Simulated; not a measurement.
# MgTe2Ta2, PBEsol with spin-orbit coupling: a self-consistent calculation at fixed positions

Program: an electronic-structure code (development build), plane waves with its own PAW datasets. The cell is a known structure type with other elements put in, at an estimated volume. It was generated, and needn't be a real material.

## Input

Lengths are in Å, energies in eV and positions fractional. Keys for the starting density, mixing and convergence are left out.

```yaml
crystal:
  lattice:
    - [2.004149, 3.471282, 0.0]
    - [-2.004149, 3.471282, 0.0]
    - [0.0, 0.0, 6.900898]
  atoms:
    - { symbol: Mg, position: [0.0, 0.0, 0.0] }
    - { symbol: Te, position: [0.33333, 0.33334, 0.2759] }
    - { symbol: Te, position: [0.66667, 0.66666, 0.7241] }
    - { symbol: Ta, position: [0.33333, 0.33334, 0.622] }
    - { symbol: Ta, position: [0.66667, 0.66666, 0.378] }
kpoints:
  mp_grid: { grid: [5, 5, 3], shift: [0.0, 0.0, 0.0] }
magnetization:
  noncollinear: true
  spin_orbit: true
scf:
  occupations: { method: methfessel_paxton, width: 0.2176 }
hamiltonian:
  pseudopotentials: { kind: paw_fr }
  xc: pbesol
basis:
  ecutwfc: 420
```

## Result

- Free energy: -35370.9141 eV per cell, -7074.1828 eV per atom (its zero depends on the PAW datasets)
- Energy extrapolated to zero smearing: -35370.9120 eV per cell
- Valence electrons: 68
- k-points at the start of the run: 12
- Spin: spinor wavefunctions, with every site's spin moment under 0.01 μB

Electrons near each atom are the smooth valence density's integral over a sphere (radii in Å: Mg 1.40, Te 1.40, Ta 1.40). The spheres may overlap, only waves up to 11 Å⁻¹ are summed, and the values aren't ionic charges.

| Atom | Electrons |
|---|---|
| Mg 1 | 8.86 |
| Te 2 | 15.05 |
| Te 3 | 15.05 |
| Ta 4 | 12.22 |
| Ta 5 | 12.22 |

Long-wave Fourier components of the smooth valence density, as its integral over the cell times exp(-iG·r), in electrons:

| h k l | d, Å | Re | Im |
|---|---|---|---|
| 0 0 1 | 6.901 | -11.8 | 0.00 |
| 0 1 0 | 3.471 | -10.9 | 0.00 |
| 1 0 0 | 3.471 | -10.9 | 0.00 |
| 1 1 0 | 3.471 | -10.9 | 0.00 |
| 0 0 2 | 3.450 | -11.7 | 0.00 |
| 0 1 1 | 3.101 | 5.59 | 0.00 |
| 0 1 -1 | 3.101 | 21.9 | 0.00 |
| 1 0 1 | 3.101 | 5.59 | 0.00 |
| 1 0 -1 | 3.101 | 21.9 | 0.00 |
| 1 1 1 | 3.101 | 21.9 | 0.00 |
| 1 1 -1 | 3.101 | 5.59 | 0.00 |
| 0 1 2 | 2.447 | 9.12 | 0.00 |
| 0 1 -2 | 2.447 | 17.8 | 0.00 |
| 1 0 2 | 2.447 | 9.12 | 0.00 |

This state isn't known to be the ground state.
